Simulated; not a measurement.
# WN2, PBE with spin-orbit coupling: a self-consistent calculation at fixed positions

Program: an electronic-structure code (development build), plane waves with its own PAW datasets. The cell is strained, with displaced atoms. It was generated, and needn't be a real material.

## Input

Lengths are in Å, energies in eV and positions fractional. Keys for the starting density, mixing and convergence are left out.

```yaml
crystal:
  lattice:
    - [1.487406, 2.480182, -0.028694]
    - [-1.40735, 2.433961, 0.032248]
    - [-0.141962, -1.634166, 5.525285]
  atoms:
    - { symbol: W, position: [0.906481, 0.004858, 0.014077], spin: 1, spin_axis: [-0.44644, 0.65938, -0.6049] }
    - { symbol: "N", position: [0.210031, 0.184068, 0.563676] }
    - { symbol: "N", position: [0.844872, 0.824038, 0.474265] }
kpoints:
  mp_grid: { grid: [7, 7, 3], shift: [0.0, 0.5, 0.0] }
magnetization:
  noncollinear: true
  spin_orbit: true
scf:
  occupations: { method: cold, width: 0.0132 }
hamiltonian:
  pseudopotentials: { kind: paw_fr }
  xc: pbe
basis:
  ecutwfc: 420
```

## Result

- Free energy: -11169.4206 eV per cell, -3723.1402 eV per atom (its zero depends on the PAW datasets)
- Energy extrapolated to zero smearing: -11169.4206 eV per cell
- Valence electrons: 24
- k-points at the start of the run: 147
- Spin: spinor wavefunctions, with every site's spin moment under 0.01 μB

Electrons near each atom are the smooth valence density's integral over a sphere (radii in Å: W 1.40, N 1.02). The spheres may overlap, only waves up to 11 Å⁻¹ are summed, and the values aren't ionic charges.

| Atom | Electrons |
|---|---|
| W 1 | 12.12 |
| N 2 | 4.59 |
| N 3 | 4.58 |

Long-wave Fourier components of the smooth valence density, as its integral over the cell times exp(-iG·r), in electrons:

| h k l | d, Å | Re | Im |
|---|---|---|---|
| 0 0 1 | 5.523 | 2.99 | -0.01 |
| 0 0 2 | 2.761 | 11.5 | -2.35 |
| 1 0 0 | 2.486 | 6.70 | 2.70 |
| 0 1 0 | 2.444 | 7.60 | -0.22 |
| 1 0 -1 | 2.442 | 0.79 | 3.57 |
| 1 1 -1 | 2.429 | 6.38 | 3.01 |
| 1 1 0 | 2.356 | 1.03 | 3.36 |
| 0 1 -1 | 2.333 | 1.68 | -0.03 |
| 0 1 1 | 2.149 | 3.75 | -0.43 |
| 1 0 1 | 2.125 | 3.36 | 2.24 |
| 1 1 -2 | 2.110 | 2.62 | 2.84 |
| 1 0 -2 | 2.045 | 6.37 | 3.07 |
| 1 1 1 | 1.976 | 6.52 | 0.71 |
| 0 1 -2 | 1.940 | 6.79 | 1.21 |

This state isn't known to be the ground state.
